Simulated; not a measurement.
# CaMgC2O5, PBE: a self-consistent calculation at fixed positions

Program: an electronic-structure code (development build), plane waves with its own PAW datasets. The cell is a crystal's, with a point defect. It was generated, and needn't be a real material.

## Input

Lengths are in Å, energies in eV and positions fractional. Keys for the starting density, mixing and convergence are left out.

```yaml
crystal:
  lattice:
    - [2.417003, 4.185199, 0.00098]
    - [-2.416986, 4.18519, -0.001892]
    - [0.003186, -2.790714, 5.368141]
  atoms:
    - { symbol: Ca, position: [0.995829, 0.965527, 0.985662] }
    - { symbol: Mg, position: [0.467744, 0.482912, 0.468056] }
    - { symbol: C, position: [0.267662, 0.21616, 0.752277] }
    - { symbol: C, position: [0.716768, 0.781385, 0.265695] }
    - { symbol: O, position: [0.314249, 0.450614, 0.721244] }
    - { symbol: O, position: [0.954853, 0.290868, 0.734002] }
    - { symbol: O, position: [0.528919, 0.02818, 0.274254] }
    - { symbol: O, position: [0.705845, 0.515597, 0.244588] }
    - { symbol: O, position: [0.025835, 0.723835, 0.265999] }
kpoints:
  mp_grid: { grid: [5, 5, 4], shift: [0.0, 0.0, 0.0] }
magnetization:
  spin_polarized: true
scf:
  occupations: { method: tetrahedron }
hamiltonian:
  pseudopotentials: { kind: paw }
  xc: pbe
total_charge: -1
basis:
  ecutwfc: 420
```

## Result

- Free energy: -7072.9612 eV per cell, -785.8846 eV per atom (its zero depends on the PAW datasets)
- Valence electrons: 59
- k-points at the start of the run: 51
- Spin: collinear
- Total spin moment of the cell: about 1.0 μB

Electrons near each atom are the smooth valence density's integral over a sphere (radii in Å: Ca 1.40, Mg 1.40, C 1.06, O 0.95). The spheres may overlap, only waves up to 11 Å⁻¹ are summed, and the values aren't ionic charges. The spin moments are the program's own, from other spheres that don't overlap.

| Atom | Electrons | Spin moment, μB |
|---|---|---|
| Ca 1 | 8.49 | 0.05 |
| Mg 2 | 9.56 | 0.01 |
| C 3 | 4.79 | 0.15 |
| C 4 | 6.87 | 0.01 |
| O 5 | 5.93 | 0.05 |
| O 6 | 5.91 | 0.06 |
| O 7 | 6.40 | 0.01 |
| O 8 | 6.04 | 0.01 |
| O 9 | 5.95 | 0.01 |

Long-wave Fourier components of the smooth valence density, as its integral over the cell times exp(-iG·r), in electrons:

| h k l | d, Å | Re | Im |
|---|---|---|---|
| 0 0 1 | 5.368 | -3.56 | -6.16 |
| 1 0 0 | 4.052 | -0.31 | 0.02 |
| 1 1 -1 | 4.051 | -2.49 | -5.30 |
| 0 1 0 | 4.050 | -7.07 | -1.44 |
| 0 1 -1 | 3.716 | -1.62 | 4.91 |
| 1 1 0 | 3.713 | 5.33 | 5.43 |
| 1 0 -1 | 3.713 | 1.22 | -3.98 |
| 1 0 1 | 2.903 | 22.9 | 7.46 |
| 1 1 -2 | 2.902 | 20.0 | 0.67 |
| 0 1 1 | 2.900 | 25.4 | -0.36 |
| 0 0 2 | 2.684 | -12.6 | 3.54 |
| 0 1 -2 | 2.554 | 5.09 | 0.37 |
| 1 1 1 | 2.552 | 1.21 | 0.70 |
| 1 0 -2 | 2.551 | -1.17 | -0.27 |

This state isn't known to be the ground state.
